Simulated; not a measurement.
# O8B4Ni2, r2SCAN: a self-consistent calculation at fixed positions

Program: an electronic-structure code (development build), plane waves with its own PAW datasets. The cell is disordered. It was generated, and needn't be a real material.

## Input

Lengths are in Å, energies in eV and positions fractional. Keys for the starting density, mixing and convergence are left out.

```yaml
crystal:
  lattice:
    - [5.223067, 0.497078, 0.496294]
    - [1.131172, 4.888663, 0.754232]
    - [0.469133, -0.359112, 4.870932]
  atoms:
    - { symbol: O, position: [0.497198, 0.214825, 0.645419] }
    - { symbol: O, position: [0.905236, 0.797371, 0.012736] }
    - { symbol: O, position: [0.909014, 0.374707, 0.974302] }
    - { symbol: O, position: [0.030635, 0.216833, 0.294515] }
    - { symbol: B, position: [0.011815, 0.838148, 0.364795] }
    - { symbol: B, position: [0.982008, 0.468826, 0.58197] }
    - { symbol: B, position: [0.869359, 0.107049, 0.69588] }
    - { symbol: B, position: [0.571605, 0.618765, 0.65933] }
    - { symbol: Ni, position: [0.309867, 0.443717, 0.043522] }
    - { symbol: Ni, position: [0.249994, 0.977639, 0.917758] }
    - { symbol: O, position: [0.352054, 0.054861, 0.422305] }
    - { symbol: O, position: [0.614924, 0.672282, 0.047107] }
    - { symbol: O, position: [0.318413, 0.538262, 0.475634] }
    - { symbol: O, position: [0.66934, 0.394474, 0.316438] }
kpoints:
  mp_grid: { grid: [4, 4, 4], shift: [0.0, 0.5, 0.5] }
magnetization:
  spin_polarized: false
scf:
  occupations: { method: methfessel_paxton, width: 0.0108 }
  lower_state_search: "off"
hamiltonian:
  pseudopotentials: { kind: paw }
  xc: r2scan
basis:
  ecutwfc: 500
```

## Result

- Free energy: -16825.1224 eV per cell, -1201.7945 eV per atom (its zero depends on the PAW datasets)
- Energy extrapolated to zero smearing: -16825.1223 eV per cell
- Valence electrons: 96
- k-points at the start of the run: 32
- Spin: not polarised

Electrons near each atom are the smooth valence density's integral over a sphere (radii in Å: O 0.95, B 1.15, Ni 1.38). The spheres may overlap, only waves up to 11 Å⁻¹ are summed, and the values aren't ionic charges.

| Atom | Electrons |
|---|---|
| O 1 | 5.48 |
| O 2 | 5.45 |
| O 3 | 5.50 |
| O 4 | 5.53 |
| B 5 | 2.33 |
| B 6 | 2.49 |
| B 7 | 2.34 |
| B 8 | 2.31 |
| Ni 9 | 17.33 |
| Ni 10 | 17.51 |
| O 11 | 5.41 |
| O 12 | 5.43 |
| O 13 | 5.56 |
| O 14 | 5.45 |

Long-wave Fourier components of the smooth valence density, as its integral over the cell times exp(-iG·r), in electrons:

| h k l | d, Å | Re | Im |
|---|---|---|---|
| 1 0 0 | 4.919 | -5.42 | -24.5 |
| 0 0 1 | 4.821 | 23.0 | -3.34 |
| 0 1 0 | 4.793 | -6.54 | -9.73 |
| 1 1 0 | 4.147 | 2.94 | -6.16 |
| 1 0 1 | 3.754 | 7.41 | -14.4 |
| 0 1 1 | 3.473 | -5.67 | 18.1 |
| 1 1 1 | 3.447 | 0.60 | -6.38 |
| 0 1 -1 | 3.329 | 0.65 | -4.62 |
| 1 0 -1 | 3.199 | 1.14 | -9.89 |
| 1 -1 0 | 2.994 | 10.4 | -7.50 |
| 1 1 -1 | 2.908 | -3.80 | -2.60 |
| 1 -1 1 | 2.627 | 19.0 | -5.49 |
| 2 1 0 | 2.537 | 2.83 | -7.12 |
| 1 2 0 | 2.484 | -3.88 | -21.2 |

This state isn't known to be the ground state.
